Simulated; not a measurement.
# Tb2As4Cu, PBE: a self-consistent calculation at fixed positions

Program: an electronic-structure code (development build), plane waves with its own PAW datasets. The cell is a crystal's, with a point defect. It was generated, and needn't be a real material.

## Input

Lengths are in Å, energies in eV and positions fractional. Keys for the starting density, mixing and convergence are left out.

```yaml
crystal:
  lattice:
    - [3.811603, -0.045679, 0.039132]
    - [-0.045679, 3.851267, 0.019481]
    - [0.099321, 0.049445, 9.814923]
  atoms:
    - { symbol: Tb, position: [0.243761, 0.235651, 0.239497] }
    - { symbol: Tb, position: [0.751808, 0.741097, 0.754021] }
    - { symbol: As, position: [0.744258, 0.262368, 0.987377] }
    - { symbol: As, position: [0.230829, 0.778955, 0.00117] }
    - { symbol: As, position: [0.751446, 0.732332, 0.335498] }
    - { symbol: As, position: [0.241377, 0.253168, 0.658952] }
    - { symbol: Cu, position: [0.718082, 0.243944, 0.476321] }
kpoints:
  mp_grid: { grid: [5, 5, 2], shift: [0.5, 0.5, 0.0] }
magnetization:
  spin_polarized: false
scf:
  occupations: { method: fermi_dirac }
  lower_state_search: "off"
hamiltonian:
  pseudopotentials: { kind: paw }
  xc: pbe
basis:
  ecutwfc: 420
```

## Result

- Free energy: -45932.2099 eV per cell, -6561.7443 eV per atom (its zero depends on the PAW datasets)
- Energy extrapolated to zero smearing: -45931.4661 eV per cell
- Valence electrons: 117
- k-points at the start of the run: 26
- Spin: not polarised

Electrons near each atom are the smooth valence density's integral over a sphere (radii in Å: Tb 1.40, As 1.40, Cu 1.40). The spheres may overlap, only waves up to 11 Å⁻¹ are summed, and the values aren't ionic charges.

| Atom | Electrons |
|---|---|
| Tb 1 | 16.97 |
| Tb 2 | 16.95 |
| As 3 | 14.07 |
| As 4 | 14.07 |
| As 5 | 14.25 |
| As 6 | 14.15 |
| Cu 7 | 18.66 |

Long-wave Fourier components of the smooth valence density, as its integral over the cell times exp(-iG·r), in electrons:

| h k l | d, Å | Re | Im |
|---|---|---|---|
| 0 0 1 | 9.813 | -3.12 | -1.93 |
| 0 0 2 | 4.907 | -0.49 | 5.17 |
| 0 1 0 | 3.850 | 0.74 | -16.1 |
| 1 0 0 | 3.810 | -0.78 | 15.6 |
| 0 1 1 | 3.597 | -7.12 | 13.9 |
| 1 0 1 | 3.577 | -2.19 | -14.8 |
| 0 1 -1 | 3.572 | 9.86 | 16.3 |
| 1 0 -1 | 3.527 | 9.42 | -15.6 |
| 0 0 3 | 3.271 | 24.9 | -3.40 |
| 0 1 2 | 3.045 | -12.4 | -15.7 |
| 1 0 2 | 3.040 | -29.1 | 11.5 |
| 0 1 -2 | 3.014 | 16.0 | -13.7 |
| 1 0 -2 | 2.980 | 23.2 | 14.2 |
| 1 -1 0 | 2.741 | 8.07 | -7.88 |

This state isn't known to be the ground state.
